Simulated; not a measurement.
# As8P2Ti2, r2SCAN +U: a self-consistent calculation at fixed positions

Program: an electronic-structure code (development build), plane waves with its own PAW datasets. The cell is a known structure type with other elements put in, at an estimated volume. It was generated, and needn't be a real material.

## Input

Lengths are in Å, energies in eV and positions fractional. Keys for the starting density, mixing and convergence are left out.

```yaml
crystal:
  lattice:
    - [3.299424, 4.926251, 0.0]
    - [3.299424, -4.926251, 0.0]
    - [0.0, 0.0, -7.905041]
  atoms:
    - { symbol: As, position: [0.7038, 0.7778, 0.75] }
    - { symbol: As, position: [0.2962, 0.2222, 0.25] }
    - { symbol: As, position: [0.7778, 0.7038, 0.25] }
    - { symbol: As, position: [0.2222, 0.2962, 0.75] }
    - { symbol: P, position: [0.3501, 0.6499, 0.75] }
    - { symbol: P, position: [0.6499, 0.3501, 0.25] }
    - { symbol: Ti, position: [0.0, 0.0, 0.0] }
    - { symbol: Ti, position: [0.0, 0.0, 0.5] }
    - { symbol: As, position: [0.243, 0.757, 0.9491] }
    - { symbol: As, position: [0.757, 0.243, 0.4491] }
    - { symbol: As, position: [0.757, 0.243, 0.0509] }
    - { symbol: As, position: [0.243, 0.757, 0.5509] }
kpoints:
  mp_grid: { grid: [4, 4, 3], shift: [0.5, 0.5, 0.0] }
magnetization:
  spin_polarized: false
scf:
  occupations: { method: gaussian, width: 0.0719 }
  lower_state_search: "off"
hamiltonian:
  pseudopotentials: { kind: paw }
  xc: r2scan
  hubbard:
    projectors: all-electron-ortho-atomic
    sites: [{ species: P, l: p, u_eff: 4.11 }]
basis:
  ecutwfc: 500
```

## Result

- Free energy: -45424.7628 eV per cell, -3785.3969 eV per atom (its zero depends on the PAW datasets)
- Energy extrapolated to zero smearing: -45424.7510 eV per cell
- Valence electrons: 154
- k-points at the start of the run: 12
- Spin: not polarised

Electrons near each atom are the smooth valence density's integral over a sphere (radii in Å: As 1.40, P 1.39, Ti 1.40). The spheres may overlap, only waves up to 11 Å⁻¹ are summed, and the values aren't ionic charges.

| Atom | Electrons |
|---|---|
| As 1 | 14.51 |
| As 2 | 14.51 |
| As 3 | 14.51 |
| As 4 | 14.51 |
| P 5 | 7.25 |
| P 6 | 7.25 |
| Ti 7 | 10.98 |
| Ti 8 | 10.98 |
| As 9 | 14.53 |
| As 10 | 14.53 |
| As 11 | 14.53 |
| As 12 | 14.53 |

Eigenvalues of the Hubbard occupation matrices (for one spin):

- P 5 3p: 0.53 0.55 0.56
- P 6 3p: 0.53 0.55 0.56

Long-wave Fourier components of the smooth valence density, as its integral over the cell times exp(-iG·r), in electrons:

| h k l | d, Å | Re | Im |
|---|---|---|---|
| 0 1 0 | 5.483 | 15.1 | 0.00 |
| 1 0 0 | 5.483 | 15.1 | 0.00 |
| 1 -1 0 | 4.926 | 12.0 | 0.00 |
| 0 1 1 | 4.505 | -21.1 | 0.00 |
| 0 1 -1 | 4.505 | 21.1 | 0.00 |
| 1 0 1 | 4.505 | 21.1 | 0.00 |
| 1 0 -1 | 4.505 | -21.1 | 0.00 |
| 1 -1 1 | 4.181 | -25.5 | 0.00 |
| 1 -1 -1 | 4.181 | 25.5 | 0.00 |
| 0 0 2 | 3.953 | 2.67 | 0.00 |
| 1 1 0 | 3.299 | 20.0 | 0.00 |
| 0 1 2 | 3.206 | 21.5 | 0.00 |
| 0 1 -2 | 3.206 | 21.5 | 0.00 |
| 1 0 2 | 3.206 | 21.5 | 0.00 |

This state isn't known to be the ground state.
